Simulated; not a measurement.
# TmInPd4, a composed functional: a self-consistent calculation at fixed positions

Program: an electronic-structure code (development build), plane waves with its own PAW datasets. The cell is a known structure type with other elements put in, at an estimated volume. It was generated, and needn't be a real material.

## Input

Lengths are in Å, energies in eV and positions fractional. Keys for the starting density, mixing and convergence are left out.

```yaml
crystal:
  lattice:
    - [0.0, 3.699826, 3.699826]
    - [3.699826, 0.0, 3.699826]
    - [3.699826, 3.699826, 0.0]
  atoms:
    - { symbol: Tm, position: [0.75, 0.75, 0.75] }
    - { symbol: In, position: [0.0, 0.0, 0.0] }
    - { symbol: Pd, position: [0.37437, 0.37437, 0.37437] }
    - { symbol: Pd, position: [0.87689, 0.37437, 0.37437] }
    - { symbol: Pd, position: [0.37437, 0.37437, 0.87689] }
    - { symbol: Pd, position: [0.37437, 0.87689, 0.37437] }
kpoints:
  mp_grid: { grid: [4, 4, 4], shift: [0.0, 0.0, 0.0] }
magnetization:
  spin_polarized: false
scf:
  occupations: { method: cold, width: 0.0501 }
  lower_state_search: "off"
hamiltonian:
  pseudopotentials: { kind: paw }
  xc: { exchange: rpbe, correlation: pbe }
basis:
  ecutwfc: 420
```

## Result

- Free energy: -46454.6361 eV per cell, -7742.4393 eV per atom (its zero depends on the PAW datasets)
- Energy extrapolated to zero smearing: -46454.6461 eV per cell
- Valence electrons: 108
- k-points at the start of the run: 8
- Spin: not polarised

Electrons near each atom are the smooth valence density's integral over a sphere (radii in Å: Tm 1.40, In 1.40, Pd 1.40). The spheres may overlap, only waves up to 11 Å⁻¹ are summed, and the values aren't ionic charges.

| Atom | Electrons |
|---|---|
| Tm 1 | 20.91 |
| In 2 | 11.42 |
| Pd 3 | 17.56 |
| Pd 4 | 17.56 |
| Pd 5 | 17.56 |
| Pd 6 | 17.56 |

Long-wave Fourier components of the smooth valence density, as its integral over the cell times exp(-iG·r), in electrons:

| h k l | d, Å | Re | Im |
|---|---|---|---|
| 0 1 0 | 4.272 | -10.5 | -2.00 |
| 1 0 0 | 4.272 | -10.5 | -2.00 |
| 0 0 1 | 4.272 | -10.5 | -2.00 |
| 1 1 1 | 4.272 | -10.5 | 2.00 |
| 0 1 1 | 3.700 | -9.12 | 0.00 |
| 1 0 1 | 3.700 | -9.12 | 0.00 |
| 1 1 0 | 3.700 | -9.12 | 0.00 |
| 1 -1 0 | 2.616 | 21.0 | 0.00 |
| 0 1 -1 | 2.616 | 21.0 | 0.00 |
| 1 0 -1 | 2.616 | 21.0 | 0.00 |
| 1 1 2 | 2.616 | 21.0 | 0.00 |
| 1 2 1 | 2.616 | 21.0 | 0.00 |
| 2 1 1 | 2.616 | 21.0 | 0.00 |
| 0 2 1 | 2.231 | 17.7 | -25.0 |

This state isn't known to be the ground state.
